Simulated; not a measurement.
# Cu2F3I, a composed functional: a self-consistent calculation at fixed positions

Program: an electronic-structure code (development build), plane waves with its own PAW datasets. The cell is a crystal's, with a point defect. It was generated, and needn't be a real material.

## Input

Lengths are in Å, energies in eV and positions fractional. Keys for the starting density, mixing and convergence are left out.

```yaml
crystal:
  lattice:
    - [5.366246, -0.02827, 0.039114]
    - [-0.027962, 5.170347, -0.00934]
    - [-0.422735, -0.004409, 3.721602]
  atoms:
    - { symbol: Cu, position: [0.007311, 0.993494, 0.975738], spin: 1.0 }
    - { symbol: Cu, position: [0.508347, 0.50003, 0.52998], spin: 1.0 }
    - { symbol: F, position: [0.28723, 0.283342, 0.062351] }
    - { symbol: F, position: [0.192475, 0.796254, 0.473613] }
    - { symbol: I, position: [0.713355, 0.691758, 0.941302] }
    - { symbol: F, position: [0.811759, 0.195152, 0.559287] }
kpoints:
  mp_grid: { grid: [4, 4, 5], shift: [0, 0, 0] }
magnetization:
  spin_polarized: true
scf:
  occupations: { method: gaussian, width: 0.0126 }
hamiltonian:
  pseudopotentials: { kind: paw }
  xc:
    exchange: pbe
    correlation: pbe
    exx: { coeff: 0.424, omega: 0.32 }
basis:
  ecutwfc: 420
```

## Result

- Free energy: -23187.8407 eV per cell, -3864.6401 eV per atom (its zero depends on the PAW datasets)
- Energy extrapolated to zero smearing: -23187.8407 eV per cell
- Valence electrons: 76
- k-points at the start of the run: 42
- Spin: collinear
- Total spin moment of the cell: about 0.0 μB

Electrons near each atom are the smooth valence density's integral over a sphere (radii in Å: Cu 1.40, F 0.96, I 1.40). The spheres may overlap, only waves up to 11 Å⁻¹ are summed, and the values aren't ionic charges. The spin moments are the program's own, from other spheres that don't overlap.

| Atom | Electrons | Spin moment, μB |
|---|---|---|
| Cu 1 | 18.27 | -0.80 |
| Cu 2 | 18.51 | 0.68 |
| F 3 | 6.72 | 0.00 |
| F 4 | 6.70 | 0.00 |
| I 5 | 15.68 | 0.03 |
| F 6 | 6.73 | -0.02 |

Long-wave Fourier components of the smooth valence density, as its integral over the cell times exp(-iG·r), in electrons:

| h k l | d, Å | Re | Im |
|---|---|---|---|
| 1 0 0 | 5.336 | 0.08 | 7.38 |
| 0 1 0 | 5.170 | -2.29 | 7.44 |
| 1 -1 0 | 3.734 | 39.4 | -3.52 |
| 0 0 1 | 3.725 | 5.12 | 8.51 |
| 1 1 0 | 3.693 | 27.7 | -4.83 |
| 1 0 -1 | 3.218 | 30.3 | 3.98 |
| 0 1 -1 | 3.027 | 23.5 | 5.06 |
| 0 1 1 | 3.017 | 17.7 | 3.02 |
| 1 0 1 | 2.913 | 12.6 | 2.62 |
| 1 -1 -1 | 2.736 | 22.3 | -7.24 |
| 1 1 -1 | 2.728 | -24.5 | -6.87 |
| 2 0 0 | 2.668 | 6.88 | -4.27 |
| 0 2 0 | 2.585 | 7.58 | -3.25 |
| 1 -1 1 | 2.547 | 19.1 | 3.32 |

This state isn't known to be the ground state.
